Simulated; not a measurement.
# SnVFe2, r2SCAN with spin-orbit coupling: a self-consistent calculation at fixed positions

Program: an electronic-structure code (development build), plane waves with its own PAW datasets. The cell matches entry 1523356 of the Crystallography Open Database, at 0.976 times its volume per atom.

## Input

Lengths are in Å, energies in eV and positions fractional. Keys for the starting density, mixing and convergence are left out.

```yaml
crystal:
  lattice:
    - [0.0, 2.955634, 2.955634]
    - [2.955634, 0.0, 2.955634]
    - [2.955634, 2.955634, 0.0]
  atoms:
    - { symbol: Sn, position: [0.0, 0.0, 0.0] }
    - { symbol: V, position: [0.5, 0.5, 0.5], spin: 2, spin_axis: [0.70711, 0.70711, 0.0] }
    - { symbol: Fe, position: [0.25, 0.25, 0.25], spin: 4, spin_axis: [0.70711, 0.70711, 0.0] }
    - { symbol: Fe, position: [0.75, 0.75, 0.75], spin: 4, spin_axis: [0.70711, 0.70711, 0.0] }
kpoints:
  mp_grid: { grid: [5, 5, 5], shift: [0.0, 0.0, 0.0] }
magnetization:
  noncollinear: true
  spin_orbit: true
scf:
  occupations: { method: gaussian, width: 0.22 }
hamiltonian:
  pseudopotentials: { kind: paw_fr }
  xc: r2scan
basis:
  ecutwfc: 500
```

## Result

- Free energy: -17913.3934 eV per cell, -4478.3483 eV per atom (its zero depends on the PAW datasets)
- Energy extrapolated to zero smearing: -17913.3632 eV per cell
- Valence electrons: 59
- k-points at the start of the run: 27
- Spin: spinor wavefunctions
- Total spin moment of the cell: about (2.1, 2.1, 0.0) μB

Electrons near each atom are the smooth valence density's integral over a sphere (radii in Å: Sn 1.40, V 1.40, Fe 1.40). The spheres may overlap, only waves up to 11 Å⁻¹ are summed, and the values aren't ionic charges. The spin moments are the program's own, under a smooth weight round each atom that overlaps its neighbours', so an atom can show some of a neighbour's spin and they needn't add up to the total.

| Atom | Electrons | Spin moment (x, y, z), μB |
|---|---|---|
| Sn 1 | 12.88 | 0.00, 0.00, 0.00 |
| V 2 | 12.49 | -0.65, -0.65, 0.00 |
| Fe 3 | 16.11 | 1.41, 1.41, 0.00 |
| Fe 4 | 16.11 | 1.41, 1.41, 0.00 |

Long-wave Fourier components of the smooth valence density, as the integral over the cell of the density times exp(-iG·r), in electrons:

| h k l | d, Å | Re | Im |
|---|---|---|---|
| 0 0 1 | 3.413 | -0.04 | 0.00 |
| 0 1 0 | 3.413 | -0.04 | 0.00 |
| 1 0 0 | 3.413 | -0.04 | 0.00 |
| 1 1 1 | 3.413 | -0.04 | 0.00 |
| 0 1 1 | 2.956 | -6.48 | 0.00 |
| 1 0 1 | 2.956 | -6.48 | 0.00 |
| 1 1 0 | 2.956 | -6.48 | 0.00 |
| 0 1 -1 | 2.090 | 28.9 | 0.00 |
| 1 0 -1 | 2.090 | 28.9 | 0.00 |
| 1 1 2 | 2.090 | 28.9 | 0.00 |
| 1 2 1 | 2.090 | 28.9 | 0.00 |
| 1 -1 0 | 2.090 | 28.9 | 0.00 |
| 2 1 1 | 2.090 | 28.9 | 0.00 |
| 0 1 2 | 1.782 | -0.43 | 0.00 |

This state isn't known to be the ground state.
